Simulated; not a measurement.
# Co4Sb4S4, r2SCAN: a self-consistent calculation at fixed positions

Program: an electronic-structure code (development build), plane waves with its own PAW datasets. The cell is a known structure type with other elements put in, at an estimated volume. It was generated, and needn't be a real material.

## Input

Lengths are in Å, energies in eV and positions fractional. Keys for the starting density, mixing and convergence are left out.

```yaml
crystal:
  lattice:
    - [6.046543, 0.0, 0.0]
    - [0.0, 5.956146, 0.0]
    - [2.277789, 0.0, 5.601108]
  atoms:
    - { symbol: Co, position: [0.7, 0.015, 0.3] }
    - { symbol: Co, position: [0.3, 0.515, 0.2] }
    - { symbol: Co, position: [0.3, 0.985, 0.7] }
    - { symbol: Co, position: [0.7, 0.485, 0.8] }
    - { symbol: Sb, position: [0.149, 0.131, 0.132] }
    - { symbol: Sb, position: [0.851, 0.631, 0.368] }
    - { symbol: Sb, position: [0.851, 0.869, 0.868] }
    - { symbol: Sb, position: [0.149, 0.369, 0.632] }
    - { symbol: S, position: [0.644, 0.145, 0.667] }
    - { symbol: S, position: [0.356, 0.645, 0.833] }
    - { symbol: S, position: [0.356, 0.855, 0.333] }
    - { symbol: S, position: [0.644, 0.355, 0.167] }
kpoints:
  mp_grid: { grid: [3, 3, 3], shift: [0.5, 0.0, 0.5] }
magnetization:
  spin_polarized: false
scf:
  occupations: { method: fermi_dirac }
  lower_state_search: "off"
hamiltonian:
  pseudopotentials: { kind: paw }
  xc: r2scan
basis:
  ecutwfc: 500
```

## Result

- Free energy: -50149.1200 eV per cell, -4179.0933 eV per atom (its zero depends on the PAW datasets)
- Energy extrapolated to zero smearing: -50148.9899 eV per cell
- Valence electrons: 152
- k-points at the start of the run: 10
- Spin: not polarised

Electrons near each atom are the smooth valence density's integral over a sphere (radii in Å: Co 1.39, Sb 1.40, S 1.32). The spheres may overlap, only waves up to 11 Å⁻¹ are summed, and the values aren't ionic charges.

| Atom | Electrons |
|---|---|
| Co 1 | 17.21 |
| Co 2 | 17.21 |
| Co 3 | 17.21 |
| Co 4 | 17.21 |
| Sb 5 | 13.18 |
| Sb 6 | 13.18 |
| Sb 7 | 13.18 |
| Sb 8 | 13.18 |
| S 9 | 5.53 |
| S 10 | 5.53 |
| S 11 | 5.53 |
| S 12 | 5.53 |

Long-wave Fourier components of the smooth valence density, as the integral over the cell of the density times exp(-iG·r), in electrons:

| h k l | d, Å | Re | Im |
|---|---|---|---|
| 1 0 0 | 5.601 | -1.04 | 0.00 |
| 0 1 1 | 4.080 | -2.19 | 0.00 |
| 0 1 -1 | 4.080 | -2.19 | 0.00 |
| 1 1 0 | 4.080 | -11.2 | 0.00 |
| 1 -1 0 | 4.080 | 11.2 | 0.00 |
| 1 1 1 | 3.837 | 47.2 | 0.00 |
| 1 -1 1 | 3.837 | 47.2 | 0.00 |
| 1 0 2 | 2.997 | -35.5 | 0.00 |
| 0 2 0 | 2.978 | 44.4 | 0.00 |
| 1 1 -1 | 2.937 | -10.9 | 0.00 |
| 1 -1 -1 | 2.937 | -10.9 | 0.00 |
| 0 0 2 | 2.801 | -47.1 | 0.00 |
| 2 0 0 | 2.801 | -51.7 | 0.00 |
| 1 1 2 | 2.677 | -15.5 | 0.00 |

This state isn't known to be the ground state. Spin polarisation was switched off, and a magnetic state may lie much lower.
